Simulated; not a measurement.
# Mo2Cr2S4, r2SCAN: a self-consistent calculation at fixed positions

Program: an electronic-structure code (development build), plane waves with its own PAW datasets. The cell is a known structure type with other elements put in, at an estimated volume. It was generated, and needn't be a real material.

## Input

Lengths are in Å, energies in eV and positions fractional. Keys for the starting density, mixing and convergence are left out.

```yaml
crystal:
  lattice:
    - [3.886005, 0.0, 0.0]
    - [0.0, 4.372873, 0.0]
    - [0.0, 0.0, 8.612673]
  atoms:
    - { symbol: Mo, position: [0.25, 0.75, 0.32245] }
    - { symbol: Mo, position: [0.75, 0.25, 0.67755] }
    - { symbol: Cr, position: [0.75, 0.25, 0.0906] }
    - { symbol: Cr, position: [0.25, 0.75, 0.9094] }
    - { symbol: S, position: [0.75, 0.75, 0.0557] }
    - { symbol: S, position: [0.25, 0.25, 0.9443] }
    - { symbol: S, position: [0.75, 0.25, 0.3473] }
    - { symbol: S, position: [0.25, 0.75, 0.6527] }
kpoints:
  mp_grid: { grid: [5, 4, 2], shift: [0.0, 0.0, 0.0] }
magnetization:
  spin_polarized: false
scf:
  occupations: { method: methfessel_paxton, width: 0.1497 }
  lower_state_search: "off"
hamiltonian:
  pseudopotentials: { kind: paw }
  xc: r2scan
basis:
  ecutwfc: 500
```

## Result

- Free energy: -20317.9527 eV per cell, -2539.7441 eV per atom (its zero depends on the PAW datasets)
- Energy extrapolated to zero smearing: -20317.9533 eV per cell
- Valence electrons: 80
- k-points at the start of the run: 18
- Spin: not polarised

Electrons near each atom are the smooth valence density's integral over a sphere (radii in Å: Mo 1.40, Cr 1.40, S 1.32). The spheres may overlap, only waves up to 11 Å⁻¹ are summed, and the values aren't ionic charges.

| Atom | Electrons |
|---|---|
| Mo 1 | 12.07 |
| Mo 2 | 12.07 |
| Cr 3 | 13.97 |
| Cr 4 | 13.97 |
| S 5 | 5.77 |
| S 6 | 5.77 |
| S 7 | 5.34 |
| S 8 | 5.34 |

Long-wave Fourier components of the smooth valence density, as its integral over the cell times exp(-iG·r), in electrons:

| h k l | d, Å | Re | Im |
|---|---|---|---|
| 0 0 1 | 8.613 | 14.9 | 0.00 |
| 0 0 2 | 4.306 | 0.36 | 0.00 |
| 0 1 1 | 3.899 | 1.90 | 0.00 |
| 0 1 -1 | 3.899 | -1.90 | 0.00 |
| 1 0 1 | 3.542 | 2.89 | 0.00 |
| 1 0 -1 | 3.542 | -2.89 | 0.00 |
| 0 1 2 | 3.068 | -21.1 | 0.00 |
| 0 1 -2 | 3.068 | 21.1 | 0.00 |
| 1 1 0 | 2.905 | 33.0 | 0.00 |
| 1 -1 0 | 2.905 | -33.0 | 0.00 |
| 1 0 2 | 2.885 | 26.9 | 0.00 |
| 1 0 -2 | 2.885 | -26.9 | 0.00 |
| 0 0 3 | 2.871 | 18.8 | 0.00 |
| 1 1 1 | 2.752 | 2.10 | 0.00 |

This state isn't known to be the ground state.
